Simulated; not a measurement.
# Si4Tb2, PBE: a self-consistent calculation at fixed positions

Program: an electronic-structure code (development build), plane waves with its own PAW datasets. The cell is a known structure type with other elements put in, at an estimated volume. It was generated, and needn't be a real material.

## Input

Lengths are in Å, energies in eV and positions fractional. Keys for the starting density, mixing and convergence are left out.

```yaml
crystal:
  lattice:
    - [7.70826178, 0.0, 0.0]
    - [-1.92706545, 3.33777754, 0.0]
    - [0.0, 0.0, 4.14444202]
  atoms:
    - { symbol: Si, position: [0.16665, 0.6667, 0.5] }
    - { symbol: Si, position: [0.66665, 0.6667, 0.5] }
    - { symbol: Si, position: [0.3333, 0.3333, 0.5] }
    - { symbol: Si, position: [0.8333, 0.3333, 0.5] }
    - { symbol: Tb, position: [0.0, 0.0, 0.0], spin: 6.0 }
    - { symbol: Tb, position: [0.5, 0.0, 0.0], spin: -6.0 }
kpoints:
  mp_grid: { grid: [3, 5, 4], shift: [0.5, 0.5, 0.5] }
magnetization:
  spin_polarized: true
scf:
  occupations: { method: fermi_dirac, width: 0.0381 }
hamiltonian:
  pseudopotentials: { kind: paw }
  xc: pbe
basis:
  ecutwfc: 420
```

## Result

- Free energy: -22433.6490 eV per cell, -3738.9415 eV per atom (its zero depends on the PAW datasets)
- Energy extrapolated to zero smearing: -22433.6192 eV per cell
- Valence electrons: 54
- k-points at the start of the run: 30 (the crystal's symmetry wasn't imposed)
- Spin: collinear
- Total spin moment of the cell: about 0.0 μB

Electrons near each atom are the smooth valence density's integral over a sphere (radii in Å: Si 1.40, Tb 1.40). The spheres may overlap, only waves up to 11 Å⁻¹ are summed, and the values aren't ionic charges. The spin moments are the program's own, from other spheres that don't overlap.

| Atom | Electrons | Spin moment, μB |
|---|---|---|
| Si 1 | 3.92 | -0.01 |
| Si 2 | 3.92 | 0.01 |
| Si 3 | 3.92 | 0.01 |
| Si 4 | 3.92 | -0.01 |
| Tb 5 | 16.89 | 5.82 |
| Tb 6 | 16.89 | -5.82 |

Long-wave Fourier components of the smooth valence density, as its integral over the cell times exp(-iG·r), in electrons:

| h k l | d, Å | Re | Im |
|---|---|---|---|
| 0 0 1 | 4.144 | 20.0 | 0.00 |
| 0 1 0 | 3.338 | 22.0 | 0.00 |
| 2 -1 0 | 3.338 | 22.0 | 0.00 |
| 2 0 0 | 3.338 | 22.1 | 0.00 |
| 0 1 1 | 2.600 | 21.7 | 0.00 |
| 0 1 -1 | 2.600 | 21.7 | 0.00 |
| 2 -1 1 | 2.600 | 21.7 | 0.00 |
| 2 -1 -1 | 2.600 | 21.7 | 0.00 |
| 2 0 1 | 2.600 | 21.7 | 0.00 |
| 2 0 -1 | 2.600 | 21.7 | 0.00 |
| 0 0 2 | 2.072 | 16.2 | 0.00 |
| 2 -2 0 | 1.927 | 14.3 | 0.00 |
| 2 1 0 | 1.927 | 14.3 | 0.00 |
| 4 -1 0 | 1.927 | 14.3 | 0.00 |

This state isn't known to be the ground state. An open f shell has many self-consistent states, and a run often ends in a higher one.
